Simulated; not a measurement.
# Rb3Cl6Sc, r2SCAN: a self-consistent calculation at fixed positions

Program: an electronic-structure code (development build), plane waves with its own PAW datasets. The cell is strained, with displaced atoms. It was generated, and needn't be a real material.

## Input

Lengths are in Å, energies in eV and positions fractional. Keys for the starting density, mixing and convergence are left out.

```yaml
crystal:
  lattice:
    - [0.052496, 5.147218, 5.1429]
    - [5.456995, -0.285108, 5.480505]
    - [5.308549, 5.336376, -0.136662]
  atoms:
    - { symbol: Rb, position: [0.258975, 0.258231, 0.233557] }
    - { symbol: Rb, position: [0.745207, 0.745403, 0.764027] }
    - { symbol: Rb, position: [0.513263, 0.498105, 0.491653] }
    - { symbol: Cl, position: [0.237279, 0.777962, 0.772478] }
    - { symbol: Cl, position: [0.777894, 0.233293, 0.761808] }
    - { symbol: Cl, position: [0.763635, 0.219449, 0.235042] }
    - { symbol: Cl, position: [0.219704, 0.768533, 0.241862] }
    - { symbol: Cl, position: [0.776424, 0.760055, 0.245525] }
    - { symbol: Cl, position: [0.214865, 0.230902, 0.775605] }
    - { symbol: Sc, position: [0.99963, 0.002207, 0.001272] }
kpoints:
  mp_grid: { grid: [3, 3, 3], shift: [0.5, 0.0, 0.0] }
magnetization:
  spin_polarized: false
scf:
  occupations: { method: fermi_dirac, width: 0.0465 }
  lower_state_search: "off"
hamiltonian:
  pseudopotentials: { kind: paw }
  xc: r2scan
basis:
  ecutwfc: 500
```

## Result

- Free energy: -18498.5805 eV per cell, -1849.8580 eV per atom (its zero depends on the PAW datasets)
- Energy extrapolated to zero smearing: -18498.5805 eV per cell
- Valence electrons: 80
- k-points at the start of the run: 14
- Spin: not polarised

Electrons near each atom are the smooth valence density's integral over a sphere (radii in Å: Rb 1.40, Cl 1.28, Sc 1.40). The spheres may overlap, only waves up to 11 Å⁻¹ are summed, and the values aren't ionic charges.

| Atom | Electrons |
|---|---|
| Rb 1 | 7.42 |
| Rb 2 | 7.42 |
| Rb 3 | 7.57 |
| Cl 4 | 6.28 |
| Cl 5 | 6.27 |
| Cl 6 | 6.29 |
| Cl 7 | 6.27 |
| Cl 8 | 6.28 |
| Cl 9 | 6.28 |
| Sc 10 | 9.63 |

Long-wave Fourier components of the smooth valence density, as its integral over the cell times exp(-iG·r), in electrons:

| h k l | d, Å | Re | Im |
|---|---|---|---|
| 0 1 0 | 6.499 | 6.14 | -0.14 |
| 0 0 1 | 6.265 | 6.67 | -0.57 |
| 1 1 1 | 6.058 | 8.31 | -0.11 |
| 1 0 0 | 5.978 | 6.84 | 0.70 |
| 1 0 1 | 5.368 | 13.9 | -0.90 |
| 1 1 0 | 5.362 | 14.1 | -0.80 |
| 0 1 1 | 5.353 | 14.2 | -0.18 |
| 0 1 -1 | 3.971 | 14.6 | -1.14 |
| 1 2 1 | 3.859 | 15.3 | -0.82 |
| 1 -1 0 | 3.820 | 14.7 | -0.45 |
| 1 1 2 | 3.762 | 14.5 | -0.27 |
| 1 0 -1 | 3.721 | 14.2 | -1.70 |
| 2 1 1 | 3.638 | 14.6 | -1.27 |
| 1 2 0 | 3.353 | 2.76 | -0.19 |

This state isn't known to be the ground state.
